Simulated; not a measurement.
# O2Cd6Ho6P2, a composed functional: a self-consistent calculation at fixed positions

Program: an electronic-structure code (development build), plane waves with its own PAW datasets. The cell is a known structure type with other elements put in, then strained and with its atoms displaced. It was generated, and needn't be a real material.

## Input

Lengths are in Å, energies in eV and positions fractional. Keys for the starting density, mixing and convergence are left out.

```yaml
crystal:
  lattice:
    - [5.005964, 6.068927, 0.005822]
    - [5.039982, -6.096947, -0.002443]
    - [-0.002107, -0.004247, -6.263506]
  atoms:
    - { symbol: O, position: [0.795175, 0.195582, 0.386454] }
    - { symbol: O, position: [0.200532, 0.806345, 0.891969] }
    - { symbol: Cd, position: [0.620933, 0.38316, 0.715872] }
    - { symbol: Cd, position: [0.384247, 0.61713, 0.231298] }
    - { symbol: Ho, position: [0.306329, 0.089747, 0.752476] }
    - { symbol: Ho, position: [0.68486, 0.910886, 0.247513] }
    - { symbol: Ho, position: [0.916417, 0.682577, 0.745241] }
    - { symbol: Ho, position: [0.081844, 0.308735, 0.241701] }
    - { symbol: Cd, position: [0.684309, 0.950075, 0.77811] }
    - { symbol: Cd, position: [0.312754, 0.03932, 0.267794] }
    - { symbol: Cd, position: [0.042139, 0.316571, 0.766428] }
    - { symbol: Cd, position: [0.952562, 0.689206, 0.276648] }
    - { symbol: P, position: [0.798145, 0.219457, 0.644872] }
    - { symbol: P, position: [0.194541, 0.793853, 0.140983] }
    - { symbol: Ho, position: [0.37815, 0.633521, 0.704144] }
    - { symbol: Ho, position: [0.620909, 0.37282, 0.2031] }
kpoints:
  mp_grid: { grid: [3, 3, 3], shift: [0.0, 0.5, 0.0] }
magnetization:
  spin_polarized: false
scf:
  occupations: { method: fermi_dirac, width: 0.0481 }
  lower_state_search: standard
hamiltonian:
  pseudopotentials: { kind: paw }
  xc: { exchange: r2scan, correlation: pbe }
basis:
  ecutwfc: 500
```

## Result

- Free energy: -120215.5329 eV per cell, -7513.4708 eV per atom (its zero depends on the PAW datasets)
- Energy extrapolated to zero smearing: -120215.0312 eV per cell
- Valence electrons: 268
- k-points at the start of the run: 14
- Spin: not polarised

Electrons near each atom are the smooth valence density's integral over a sphere (radii in Å: O 0.95, Cd 1.40, Ho 1.40, P 1.39). The spheres may overlap, only waves up to 11 Å⁻¹ are summed, and the values aren't ionic charges.

| Atom | Electrons |
|---|---|
| O 1 | 5.89 |
| O 2 | 5.95 |
| Cd 3 | 19.23 |
| Cd 4 | 19.08 |
| Ho 5 | 18.84 |
| Ho 6 | 18.85 |
| Ho 7 | 18.85 |
| Ho 8 | 18.83 |
| Cd 9 | 19.01 |
| Cd 10 | 19.15 |
| Cd 11 | 19.24 |
| Cd 12 | 19.19 |
| P 13 | 6.42 |
| P 14 | 6.61 |
| Ho 15 | 18.83 |
| Ho 16 | 18.83 |

Long-wave Fourier components of the smooth valence density, as its integral over the cell times exp(-iG·r), in electrons:

| h k l | d, Å | Re | Im |
|---|---|---|---|
| 0 1 0 | 7.768 | -9.20 | 1.44 |
| 1 0 0 | 7.725 | -9.08 | 0.73 |
| 0 0 1 | 6.263 | -0.43 | -0.34 |
| 1 -1 0 | 6.083 | -9.99 | -0.60 |
| 1 1 0 | 5.023 | -12.6 | -3.75 |
| 0 1 1 | 4.877 | 8.31 | 2.59 |
| 0 1 -1 | 4.875 | -2.42 | 5.73 |
| 1 0 -1 | 4.869 | 4.96 | -7.77 |
| 1 0 1 | 4.862 | -5.09 | -4.87 |
| 1 -1 -1 | 4.367 | -2.29 | 0.81 |
| 1 -1 1 | 4.361 | 3.03 | -1.88 |
| 1 1 -1 | 3.920 | -4.14 | 1.44 |
| 1 1 1 | 3.917 | 0.07 | -1.71 |
| 0 2 0 | 3.884 | -15.2 | 1.86 |

This state isn't known to be the ground state.
